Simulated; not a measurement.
# Ag2Cd4Ga2S8, PBE: a self-consistent calculation at fixed positions

Program: an electronic-structure code (development build), plane waves with its own PAW datasets. The cell is disordered. It was generated, and needn't be a real material.

## Input

Lengths are in Å, energies in eV and positions fractional. Keys for the starting density, mixing and convergence are left out.

```yaml
crystal:
  lattice:
    - [7.760362, 0.314306, 1.680461]
    - [0.142423, 5.589897, -0.783224]
    - [-0.769077, 0.190641, 8.484361]
  atoms:
    - { symbol: Ag, position: [0.911489, 0.927118, 0.199487] }
    - { symbol: Ag, position: [0.404538, 0.703199, 0.481088] }
    - { symbol: Cd, position: [0.207899, 0.535135, 0.186976] }
    - { symbol: Cd, position: [0.962114, 0.156288, 0.61114] }
    - { symbol: Cd, position: [0.591926, 0.187908, 0.425927] }
    - { symbol: Cd, position: [0.54091, 0.814949, 0.124151] }
    - { symbol: Ga, position: [0.235074, 0.076906, 0.326032] }
    - { symbol: Ga, position: [0.76573, 0.737244, 0.502286] }
    - { symbol: S, position: [0.029454, 0.362511, 0.924109] }
    - { symbol: S, position: [0.288923, 0.357262, 0.695539] }
    - { symbol: S, position: [0.062789, 0.640466, 0.599441] }
    - { symbol: S, position: [0.707373, 0.3095, 0.886089] }
    - { symbol: S, position: [0.433698, 0.060156, 0.861626] }
    - { symbol: S, position: [0.846101, 0.432401, 0.225875] }
    - { symbol: S, position: [0.085581, 0.875853, 0.877666] }
    - { symbol: S, position: [0.768398, 0.751588, 0.826453] }
kpoints:
  mp_grid: { grid: [3, 3, 2], shift: [0.5, 0.0, 0.5] }
magnetization:
  spin_polarized: false
scf:
  occupations: { method: fermi_dirac }
  lower_state_search: "off"
hamiltonian:
  pseudopotentials: { kind: paw }
  xc: pbe
basis:
  ecutwfc: 420
```

## Result

- Free energy: -62975.2328 eV per cell, -3935.9521 eV per atom (its zero depends on the PAW datasets)
- Energy extrapolated to zero smearing: -62975.0895 eV per cell
- Valence electrons: 192
- k-points at the start of the run: 9
- Spin: not polarised

Electrons near each atom are the smooth valence density's integral over a sphere (radii in Å: Ag 1.40, Cd 1.40, Ga 1.40, S 1.32). The spheres may overlap, only waves up to 11 Å⁻¹ are summed, and the values aren't ionic charges.

| Atom | Electrons |
|---|---|
| Ag 1 | 17.87 |
| Ag 2 | 17.85 |
| Cd 3 | 18.57 |
| Cd 4 | 18.56 |
| Cd 5 | 18.56 |
| Cd 6 | 18.54 |
| Ga 7 | 11.65 |
| Ga 8 | 11.70 |
| S 9 | 4.99 |
| S 10 | 4.98 |
| S 11 | 5.12 |
| S 12 | 4.95 |
| S 13 | 4.94 |
| S 14 | 5.07 |
| S 15 | 4.93 |
| S 16 | 4.97 |

Long-wave Fourier components of the smooth valence density, as the integral over the cell of the density times exp(-iG·r), in electrons:

| h k l | d, Å | Re | Im |
|---|---|---|---|
| 0 0 1 | 8.392 | -27.3 | -35.2 |
| 1 0 0 | 7.876 | 2.81 | 2.38 |
| 1 0 1 | 6.150 | -1.01 | 9.15 |
| 0 1 0 | 5.600 | 18.3 | 14.9 |
| 1 0 -1 | 5.407 | 15.1 | -16.1 |
| 0 1 -1 | 4.949 | -24.4 | 16.1 |
| 1 1 0 | 4.675 | 2.07 | 3.75 |
| 1 -1 0 | 4.460 | 2.66 | 33.7 |
| 0 1 1 | 4.413 | 13.1 | 5.22 |
| 1 -1 1 | 4.251 | 5.49 | 5.42 |
| 0 0 2 | 4.196 | 2.65 | -16.8 |
| 1 1 -1 | 4.132 | -29.4 | -0.45 |
| 1 1 1 | 4.038 | -1.50 | 6.37 |
| 2 0 0 | 3.938 | 11.0 | 4.27 |

This state isn't known to be the ground state.
